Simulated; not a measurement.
# Mo2, r2SCAN: a self-consistent calculation at fixed positions

Program: an electronic-structure code (development build), plane waves with its own PAW datasets. The cell is a known structure type with other elements put in, then strained and with its atoms displaced. It was generated, and needn't be a real material.

## Input

Lengths are in Å, energies in eV and positions fractional. Keys for the starting density, mixing and convergence are left out.

```yaml
crystal:
  lattice:
    - [2.706186, -0.024461, 0.008389]
    - [-1.374277, 2.381714, 0.012667]
    - [0.013413, 0.031133, 4.444871]
  atoms:
    - { symbol: Mo, position: [0.339993, 0.723282, 0.27667] }
    - { symbol: Mo, position: [0.724708, 0.298222, 0.750725] }
kpoints:
  mp_grid: { grid: [8, 7, 4], shift: [0.5, 0.0, 0.5] }
magnetization:
  spin_polarized: false
scf:
  occupations: { method: fermi_dirac }
  lower_state_search: "off"
hamiltonian:
  pseudopotentials: { kind: paw }
  xc: r2scan
basis:
  ecutwfc: 500
```

## Result

- Free energy: -9933.8231 eV per cell, -4966.9115 eV per atom (its zero depends on the PAW datasets)
- Energy extrapolated to zero smearing: -9933.7793 eV per cell
- Valence electrons: 28
- k-points at the start of the run: 112
- Spin: not polarised

Electrons near each atom are the smooth valence density's integral over a sphere (radii in Å: Mo 1.40). The spheres may overlap, only waves up to 11 Å⁻¹ are summed, and the values aren't ionic charges.

| Atom | Electrons |
|---|---|
| Mo 1 | 13.21 |
| Mo 2 | 13.21 |

Long-wave Fourier components of the smooth valence density, as its integral over the cell times exp(-iG·r), in electrons:

| h k l | d, Å | Re | Im |
|---|---|---|---|
| 0 0 1 | 4.444 | -1.72 | 0.15 |
| 0 1 0 | 2.369 | -2.68 | 0.18 |
| 1 -1 0 | 2.368 | -9.45 | 1.29 |
| 1 0 0 | 2.332 | -3.89 | 0.80 |
| 0 0 2 | 2.222 | -10.1 | 1.75 |
| 0 1 1 | 2.103 | 9.21 | -1.43 |
| 1 -1 -1 | 2.091 | -4.58 | 0.23 |
| 1 -1 1 | 2.089 | 5.77 | -1.30 |
| 0 1 -1 | 2.078 | -8.77 | -0.16 |
| 1 0 1 | 2.075 | -7.97 | 2.38 |
| 1 0 -1 | 2.054 | 8.63 | -1.02 |
| 0 1 2 | 1.632 | 0.42 | -0.10 |
| 1 -1 -2 | 1.622 | 4.94 | 0.18 |
| 1 -1 2 | 1.619 | 3.77 | -1.20 |

This state isn't known to be the ground state.
